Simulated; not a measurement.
# InPd2Er, PBE: a self-consistent calculation at fixed positions

Program: an electronic-structure code (development build), plane waves with its own PAW datasets. The cell matches entry 1524286 of the Crystallography Open Database, at 0.997 times its volume per atom.

## Input

Lengths are in Å, energies in eV and positions fractional. Keys for the starting density, mixing and convergence are left out.

```yaml
crystal:
  lattice:
    - [0.0, 3.336895, 3.336895]
    - [3.336895, 0.0, 3.336895]
    - [3.336895, 3.336895, 0.0]
  atoms:
    - { symbol: In, position: [0.0, 0.0, 0.0] }
    - { symbol: Pd, position: [0.25, 0.25, 0.25] }
    - { symbol: Pd, position: [0.75, 0.75, 0.75] }
    - { symbol: Er, position: [0.5, 0.5, 0.5] }
kpoints:
  mp_grid: { grid: [5, 5, 5], shift: [0.0, 0.0, 0.0] }
magnetization:
  spin_polarized: false
scf:
  occupations: { method: fermi_dirac }
  lower_state_search: "off"
hamiltonian:
  pseudopotentials: { kind: paw }
  xc: pbe
basis:
  ecutwfc: 420
```

## Result

- Free energy: -31632.4573 eV per cell, -7908.1143 eV per atom (its zero depends on the PAW datasets)
- Energy extrapolated to zero smearing: -31632.1507 eV per cell
- Valence electrons: 71
- k-points at the start of the run: 10
- Spin: not polarised

Electrons near each atom are the smooth valence density's integral over a sphere (radii in Å: In 1.40, Pd 1.40, Er 1.40). The spheres may overlap, only waves up to 11 Å⁻¹ are summed, and the values aren't ionic charges.

| Atom | Electrons |
|---|---|
| In 1 | 11.57 |
| Pd 2 | 17.33 |
| Pd 3 | 17.33 |
| Er 4 | 20.15 |

Long-wave Fourier components of the smooth valence density, as its integral over the cell times exp(-iG·r), in electrons:

| h k l | d, Å | Re | Im |
|---|---|---|---|
| 0 0 1 | 3.853 | -7.60 | 0.00 |
| 0 1 0 | 3.853 | -7.60 | 0.00 |
| 1 0 0 | 3.853 | -7.60 | 0.00 |
| 1 1 1 | 3.853 | -7.60 | 0.00 |
| 0 1 1 | 3.337 | -1.47 | 0.00 |
| 1 0 1 | 3.337 | -1.47 | 0.00 |
| 1 1 0 | 3.337 | -1.47 | 0.00 |
| 0 1 -1 | 2.360 | 36.4 | 0.00 |
| 1 0 -1 | 2.360 | 36.4 | 0.00 |
| 1 1 2 | 2.360 | 36.4 | 0.00 |
| 1 2 1 | 2.360 | 36.4 | 0.00 |
| 1 -1 0 | 2.360 | 36.4 | 0.00 |
| 2 1 1 | 2.360 | 36.4 | 0.00 |
| 1 1 -1 | 2.012 | -5.55 | 0.00 |

This state isn't known to be the ground state.
